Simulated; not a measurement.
# Na3F3O3Mo, PBE: a self-consistent calculation at fixed positions

Program: an electronic-structure code (development build), plane waves with its own PAW datasets. The cell is strained, with displaced atoms. It was generated, and needn't be a real material.

## Input

Lengths are in Å, energies in eV and positions fractional. Keys for the starting density, mixing and convergence are left out.

```yaml
crystal:
  lattice:
    - [-0.032755, -3.182766, 4.643484]
    - [2.72224, -1.689842, -4.654115]
    - [5.80222, 0.011319, -0.033489]
  atoms:
    - { symbol: Na, position: [0.234351, 0.414167, 0.392028] }
    - { symbol: F, position: [0.795072, 0.94405, 0.695847] }
    - { symbol: F, position: [0.34937, 0.178681, 0.698734] }
    - { symbol: F, position: [0.13693, 0.485178, 0.678068] }
    - { symbol: O, position: [0.238502, 0.138209, 0.184741] }
    - { symbol: O, position: [0.621121, 0.902616, 0.17257] }
    - { symbol: O, position: [0.89948, 0.574406, 0.200476] }
    - { symbol: Mo, position: [0.015529, 0.04428, 0.001228] }
    - { symbol: Na, position: [0.732147, 0.473574, 0.82849] }
    - { symbol: Na, position: [0.506605, 0.044616, 0.477876] }
kpoints:
  mp_grid: { grid: [4, 5, 4], shift: [0.5, 0.0, 0.0] }
magnetization:
  spin_polarized: false
scf:
  occupations: { method: fermi_dirac }
  lower_state_search: "off"
hamiltonian:
  pseudopotentials: { kind: paw }
  xc: pbe
basis:
  ecutwfc: 420
```

## Result

- Free energy: -13548.6508 eV per cell, -1354.8651 eV per atom (its zero depends on the PAW datasets)
- Energy extrapolated to zero smearing: -13548.6508 eV per cell
- Valence electrons: 80
- k-points at the start of the run: 40
- Spin: not polarised

Electrons near each atom are the smooth valence density's integral over a sphere (radii in Å: Na 1.40, F 0.96, O 0.95, Mo 1.40). The spheres may overlap, only waves up to 11 Å⁻¹ are summed, and the values aren't ionic charges.

| Atom | Electrons |
|---|---|
| Na 1 | 8.89 |
| F 2 | 6.72 |
| F 3 | 6.75 |
| F 4 | 6.75 |
| O 5 | 5.80 |
| O 6 | 5.56 |
| O 7 | 5.54 |
| Mo 8 | 13.43 |
| Na 9 | 8.35 |
| Na 10 | 8.54 |

Long-wave Fourier components of the smooth valence density, as its integral over the cell times exp(-iG·r), in electrons:

| h k l | d, Å | Re | Im |
|---|---|---|---|
| 0 0 1 | 4.810 | -0.18 | 3.67 |
| 1 -1 0 | 4.640 | 9.46 | 1.43 |
| 0 1 1 | 4.600 | 9.54 | 0.28 |
| 1 0 0 | 4.583 | 5.41 | -2.84 |
| 1 -1 -1 | 4.063 | 9.94 | -8.73 |
| 0 1 0 | 4.021 | 7.91 | -12.2 |
| 1 0 1 | 4.013 | 7.91 | 10.7 |
| 1 -1 1 | 2.902 | 14.4 | -6.24 |
| 0 1 2 | 2.898 | 15.4 | -14.4 |
| 1 0 -1 | 2.892 | 17.2 | 8.68 |
| 1 -2 -1 | 2.825 | 13.5 | 4.99 |
| 2 -1 0 | 2.814 | 14.8 | -1.42 |
| 1 1 1 | 2.783 | 12.3 | -9.78 |
| 1 -1 -2 | 2.491 | -4.24 | 5.58 |

This state isn't known to be the ground state.
